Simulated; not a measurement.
# In3Pt3Dy3, PBE: a self-consistent calculation at fixed positions

Program: an electronic-structure code (development build), plane waves with its own PAW datasets. The cell is a crystal's, with a point defect. It was generated, and needn't be a real material.

## Input

Lengths are in Å, energies in eV and positions fractional. Keys for the starting density, mixing and convergence are left out.

```yaml
crystal:
  lattice:
    - [3.633152, 6.654232, -0.025975]
    - [-3.746328, 6.719574, -0.059568]
    - [0.017063, -0.025085, 3.915283]
  atoms:
    - { symbol: In, position: [0.246534, 0.742793, 0.00618] }
    - { symbol: Pt, position: [0.762456, 0.995797, 0.979395] }
    - { symbol: In, position: [0.994543, 0.259344, 0.964598] }
    - { symbol: Dy, position: [0.562126, 0.39044, 0.478781] }
    - { symbol: Dy, position: [0.394736, 0.007911, 0.431684] }
    - { symbol: Dy, position: [0.996668, 0.575158, 0.505127] }
    - { symbol: In, position: [0.320458, 0.331691, 0.950475] }
    - { symbol: Pt, position: [0.652059, 0.662768, 0.97704] }
    - { symbol: Pt, position: [0.989495, 0.026591, 0.489748] }
kpoints:
  mp_grid: { grid: [3, 3, 5], shift: [0.0, 0.0, 0.0] }
magnetization:
  spin_polarized: false
scf:
  occupations: { method: fermi_dirac }
  lower_state_search: "off"
hamiltonian:
  pseudopotentials: { kind: paw }
  xc: pbe
basis:
  ecutwfc: 420
```

## Result

- Free energy: -86173.3394 eV per cell, -9574.8155 eV per atom (its zero depends on the PAW datasets)
- Energy extrapolated to zero smearing: -86172.1824 eV per cell
- Valence electrons: 153
- k-points at the start of the run: 23
- Spin: not polarised

Electrons near each atom are the smooth valence density's integral over a sphere (radii in Å: In 1.40, Pt 1.40, Dy 1.40). The spheres may overlap, only waves up to 11 Å⁻¹ are summed, and the values aren't ionic charges.

| Atom | Electrons |
|---|---|
| In 1 | 11.61 |
| Pt 2 | 16.87 |
| In 3 | 11.72 |
| Dy 4 | 17.98 |
| Dy 5 | 17.95 |
| Dy 6 | 17.97 |
| In 7 | 11.87 |
| Pt 8 | 16.96 |
| Pt 9 | 17.12 |

Long-wave Fourier components of the smooth valence density, as the integral over the cell of the density times exp(-iG·r), in electrons:

| h k l | d, Å | Re | Im |
|---|---|---|---|
| 1 1 0 | 6.686 | 1.40 | 1.15 |
| 0 1 0 | 6.508 | 5.00 | -2.54 |
| 1 0 0 | 6.414 | 2.03 | 5.21 |
| 0 0 1 | 3.915 | -3.11 | -0.41 |
| 1 2 0 | 3.845 | 13.4 | -9.63 |
| 2 1 0 | 3.786 | -0.89 | 8.79 |
| 1 -1 0 | 3.689 | 9.00 | -2.65 |
| 1 1 -1 | 3.397 | 0.20 | -1.04 |
| 0 1 -1 | 3.376 | -1.77 | 15.0 |
| 1 1 1 | 3.360 | -6.18 | -2.41 |
| 1 0 1 | 3.344 | -8.11 | 13.6 |
| 2 2 0 | 3.343 | 13.0 | 10.9 |
| 1 0 -1 | 3.339 | -0.53 | 2.18 |
| 0 1 1 | 3.334 | 0.42 | 2.69 |

This state isn't known to be the ground state. Spin polarisation was switched off, and a magnetic state may lie much lower.
